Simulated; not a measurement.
# S2Au3Cs, PBE: a self-consistent calculation at fixed positions

Program: an electronic-structure code (development build), plane waves with its own PAW datasets. The cell matches entry 1510489 of the Crystallography Open Database, at 0.977 times its volume per atom.

## Input

Lengths are in Å, energies in eV and positions fractional. Keys for the starting density, mixing and convergence are left out.

```yaml
crystal:
  lattice:
    - [6.144662, 0.0, 0.0]
    - [-3.072331, 5.321434, 0.0]
    - [0.0, 0.0, 5.041163]
  atoms:
    - { symbol: S, position: [0.6667, 0.3333, 0.293] }
    - { symbol: S, position: [0.3333, 0.6667, 0.707] }
    - { symbol: Au, position: [0.5, 0.0, 0.0] }
    - { symbol: Au, position: [0.0, 0.5, 0.0] }
    - { symbol: Au, position: [0.5, 0.5, 0.0] }
    - { symbol: Cs, position: [0.0, 0.0, 0.5] }
kpoints:
  mp_grid: { grid: [4, 4, 4], shift: [0.0, 0.0, 0.5] }
magnetization:
  spin_polarized: false
scf:
  occupations: { method: methfessel_paxton, width: 0.185 }
  lower_state_search: "off"
hamiltonian:
  pseudopotentials: { kind: paw }
  xc: pbe
basis:
  ecutwfc: 420
```

## Result

- Free energy: -46925.7417 eV per cell, -7820.9570 eV per atom (its zero depends on the PAW datasets)
- Energy extrapolated to zero smearing: -46925.7417 eV per cell
- Valence electrons: 78
- k-points at the start of the run: 20
- Spin: not polarised

Electrons near each atom are the smooth valence density's integral over a sphere (radii in Å: S 1.32, Au 1.40, Cs 1.40). The spheres may overlap, only waves up to 11 Å⁻¹ are summed, and the values aren't ionic charges.

| Atom | Electrons |
|---|---|
| S 1 | 5.59 |
| S 2 | 5.59 |
| Au 3 | 17.98 |
| Au 4 | 17.98 |
| Au 5 | 17.98 |
| Cs 6 | 6.68 |

Long-wave Fourier components of the smooth valence density, as the integral over the cell of the density times exp(-iG·r), in electrons:

| h k l | d, Å | Re | Im |
|---|---|---|---|
| 1 0 0 | 5.321 | -14.7 | 0.00 |
| 0 1 0 | 5.321 | -14.7 | 0.00 |
| 1 -1 0 | 5.321 | -14.7 | 0.00 |
| 0 0 1 | 5.041 | 39.2 | 0.00 |
| 0 1 1 | 3.660 | -22.4 | 0.00 |
| 0 1 -1 | 3.660 | -11.1 | 0.00 |
| 1 0 1 | 3.660 | -11.1 | 0.00 |
| 1 0 -1 | 3.660 | -22.4 | 0.00 |
| 1 -1 1 | 3.660 | -22.4 | 0.00 |
| 1 -1 -1 | 3.660 | -11.1 | 0.00 |
| 1 1 0 | 3.072 | -3.50 | 0.00 |
| 1 -2 0 | 3.072 | -3.50 | 0.00 |
| 2 -1 0 | 3.072 | -3.50 | 0.00 |
| 2 0 0 | 2.661 | 31.5 | 0.00 |

This state isn't known to be the ground state.
